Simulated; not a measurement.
# ZrBr, a composed functional: a self-consistent calculation at fixed positions

Program: an electronic-structure code (development build), plane waves with its own PAW datasets. The cell is a known structure type with other elements put in, then strained and with its atoms displaced. It was generated, and needn't be a real material.

## Input

Lengths are in Å, energies in eV and positions fractional. Keys for the starting density, mixing and convergence are left out.

```yaml
crystal:
  lattice:
    - [0.002083, 2.90336, 2.902491]
    - [2.905252, 0.001442, 2.903132]
    - [2.905265, 2.904015, 0.001429]
  atoms:
    - { symbol: Zr, position: [0.995028, 0.992477, 0.01452] }
    - { symbol: Br, position: [0.503325, 0.478981, 0.499133] }
kpoints:
  mp_grid: { grid: [5, 5, 5], shift: [0.0, 0.0, 0.0] }
magnetization:
  spin_polarized: false
scf:
  occupations: { method: fermi_dirac, width: 0.0124 }
  lower_state_search: "off"
hamiltonian:
  pseudopotentials: { kind: paw }
  xc: { exchange: r2scan, correlation: pbe }
basis:
  ecutwfc: 500
```

## Result

- Free energy: -6986.6456 eV per cell, -3493.3228 eV per atom (its zero depends on the PAW datasets)
- Energy extrapolated to zero smearing: -6986.6450 eV per cell
- Valence electrons: 19
- k-points at the start of the run: 63
- Spin: not polarised

Electrons near each atom are the smooth valence density's integral over a sphere (radii in Å: Zr 1.40, Br 1.40). The spheres may overlap, only waves up to 11 Å⁻¹ are summed, and the values aren't ionic charges.

| Atom | Electrons |
|---|---|
| Zr 1 | 9.93 |
| Br 2 | 6.26 |

Long-wave Fourier components of the smooth valence density, as its integral over the cell times exp(-iG·r), in electrons:

| h k l | d, Å | Re | Im |
|---|---|---|---|
| 1 1 1 | 3.354 | 3.30 | -0.50 |
| 0 0 1 | 3.352 | 3.24 | -0.64 |
| 0 1 0 | 3.352 | 3.30 | -0.15 |
| 1 0 0 | 3.351 | 3.27 | 0.29 |
| 0 1 1 | 2.904 | 8.25 | 0.10 |
| 1 0 1 | 2.903 | 8.24 | -0.38 |
| 1 1 0 | 2.902 | 8.21 | 0.73 |
| 1 1 2 | 2.054 | 4.25 | -0.24 |
| 1 2 1 | 2.054 | 4.25 | 0.34 |
| 2 1 1 | 2.053 | 4.26 | 0.15 |
| 1 -1 0 | 2.052 | 4.26 | -0.19 |
| 0 1 -1 | 2.052 | 4.22 | 0.58 |
| 1 0 -1 | 2.052 | 4.25 | 0.39 |
| 1 2 2 | 1.752 | 2.12 | -0.17 |

This state isn't known to be the ground state.
